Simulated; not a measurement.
# LaCuGa3, PBE: a self-consistent calculation at fixed positions

Program: an electronic-structure code (development build), plane waves with its own PAW datasets. The cell is strained, with displaced atoms. It was generated, and needn't be a real material.

## Input

Lengths are in Å, energies in eV and positions fractional. Keys for the starting density, mixing and convergence are left out.

```yaml
crystal:
  lattice:
    - [0.084245, 4.340015, -0.00253]
    - [4.298593, 0.084245, 0.023713]
    - [2.1625, 2.215215, -5.199747]
  atoms:
    - { symbol: La, position: [0.123021, 0.134115, 0.735748] }
    - { symbol: Cu, position: [0.525826, 0.520738, 0.96656] }
    - { symbol: Ga, position: [0.87744, 0.388615, 0.230334] }
    - { symbol: Ga, position: [0.379321, 0.88588, 0.229994] }
    - { symbol: Ga, position: [0.755459, 0.753071, 0.482452] }
kpoints:
  mp_grid: { grid: [5, 5, 4], shift: [0.5, 0.0, 0.5] }
magnetization:
  spin_polarized: false
scf:
  occupations: { method: fermi_dirac }
  lower_state_search: "off"
hamiltonian:
  pseudopotentials: { kind: paw }
  xc: pbe
basis:
  ecutwfc: 420
```

## Result

- Free energy: -24226.8351 eV per cell, -4845.3670 eV per atom (its zero depends on the PAW datasets)
- Energy extrapolated to zero smearing: -24226.7996 eV per cell
- Valence electrons: 69
- k-points at the start of the run: 50
- Spin: not polarised

Electrons near each atom are the smooth valence density's integral over a sphere (radii in Å: La 1.40, Cu 1.40, Ga 1.40). The spheres may overlap, only waves up to 11 Å⁻¹ are summed, and the values aren't ionic charges.

| Atom | Electrons |
|---|---|
| La 1 | 8.16 |
| Cu 2 | 18.64 |
| Ga 3 | 12.15 |
| Ga 4 | 12.15 |
| Ga 5 | 12.28 |

Long-wave Fourier components of the smooth valence density, as its integral over the cell times exp(-iG·r), in electrons:

| h k l | d, Å | Re | Im |
|---|---|---|---|
| 0 0 1 | 5.210 | 7.79 | -12.5 |
| 1 0 1 | 4.007 | -11.6 | -6.49 |
| 1 0 0 | 4.002 | -11.5 | 9.00 |
| 0 1 0 | 3.987 | -12.1 | 8.23 |
| 0 1 1 | 3.956 | -11.0 | -7.20 |
| 1 1 1 | 3.114 | 9.63 | -1.00 |
| 1 -1 0 | 2.994 | 9.32 | -1.35 |
| 0 1 -1 | 2.716 | -16.9 | -5.92 |
| 1 0 2 | 2.713 | -17.6 | 6.71 |
| 1 0 -1 | 2.709 | -16.7 | -5.64 |
| 0 1 2 | 2.687 | -17.3 | 6.29 |
| 1 1 0 | 2.681 | 2.84 | -23.6 |
| 1 1 2 | 2.664 | 2.25 | 20.2 |
| 1 -1 1 | 2.606 | 1.52 | 21.0 |

This state isn't known to be the ground state.
